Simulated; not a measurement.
# Ir3Zr, a composed functional: a self-consistent calculation at fixed positions

Program: an electronic-structure code (development build), plane waves with its own PAW datasets. The cell is strained, with displaced atoms. It was generated, and needn't be a real material.

## Input

Lengths are in Å, energies in eV and positions fractional. Keys for the starting density, mixing and convergence are left out.

```yaml
crystal:
  lattice:
    - [4.044821, 0.003262, 0.004367]
    - [0.003262, 4.066879, -0.00961]
    - [0.004367, -0.00961, 4.056995]
  atoms:
    - { symbol: Ir, position: [0.983491, 0.502402, 0.498486] }
    - { symbol: Ir, position: [0.517378, 0.002415, 0.501776] }
    - { symbol: Ir, position: [0.502538, 0.507739, 0.010532] }
    - { symbol: Zr, position: [0.008197, 0.008195, 0.989025] }
kpoints:
  mp_grid: { grid: [5, 5, 5], shift: [0.0, 0.0, 0.0] }
magnetization:
  spin_polarized: false
scf:
  occupations: { method: tetrahedron }
  lower_state_search: "off"
hamiltonian:
  pseudopotentials: { kind: paw }
  xc: { exchange: r2scan, correlation: pbesol }
basis:
  ecutwfc: 500
```

## Result

- Free energy: -40090.5609 eV per cell, -10022.6402 eV per atom (its zero depends on the PAW datasets)
- Valence electrons: 63
- k-points at the start of the run: 63
- Spin: not polarised

Electrons near each atom are the smooth valence density's integral over a sphere (radii in Å: Ir 1.40, Zr 1.40). The spheres may overlap, only waves up to 11 Å⁻¹ are summed, and the values aren't ionic charges.

| Atom | Electrons |
|---|---|
| Ir 1 | 16.01 |
| Ir 2 | 16.01 |
| Ir 3 | 16.00 |
| Zr 4 | 10.12 |

Long-wave Fourier components of the smooth valence density, as its integral over the cell times exp(-iG·r), in electrons:

| h k l | d, Å | Re | Im |
|---|---|---|---|
| 0 1 0 | 4.067 | -4.70 | 0.20 |
| 0 0 1 | 4.057 | -4.74 | -0.26 |
| 1 0 0 | 4.045 | -4.69 | 2.46 |
| 0 1 -1 | 2.879 | -4.03 | -1.05 |
| 1 1 0 | 2.870 | -3.92 | -0.85 |
| 1 0 1 | 2.868 | -3.95 | -1.34 |
| 1 -1 0 | 2.866 | -3.87 | 0.09 |
| 0 1 1 | 2.865 | -3.91 | 1.40 |
| 1 0 -1 | 2.861 | -4.00 | -2.98 |
| 1 -1 1 | 2.346 | 26.2 | 0.21 |
| 1 1 -1 | 2.345 | 26.1 | -0.95 |
| 1 1 1 | 2.341 | 26.0 | -1.37 |
| 1 -1 -1 | 2.335 | 26.0 | 0.63 |
| 0 2 0 | 2.033 | 20.8 | -1.25 |

This state isn't known to be the ground state.
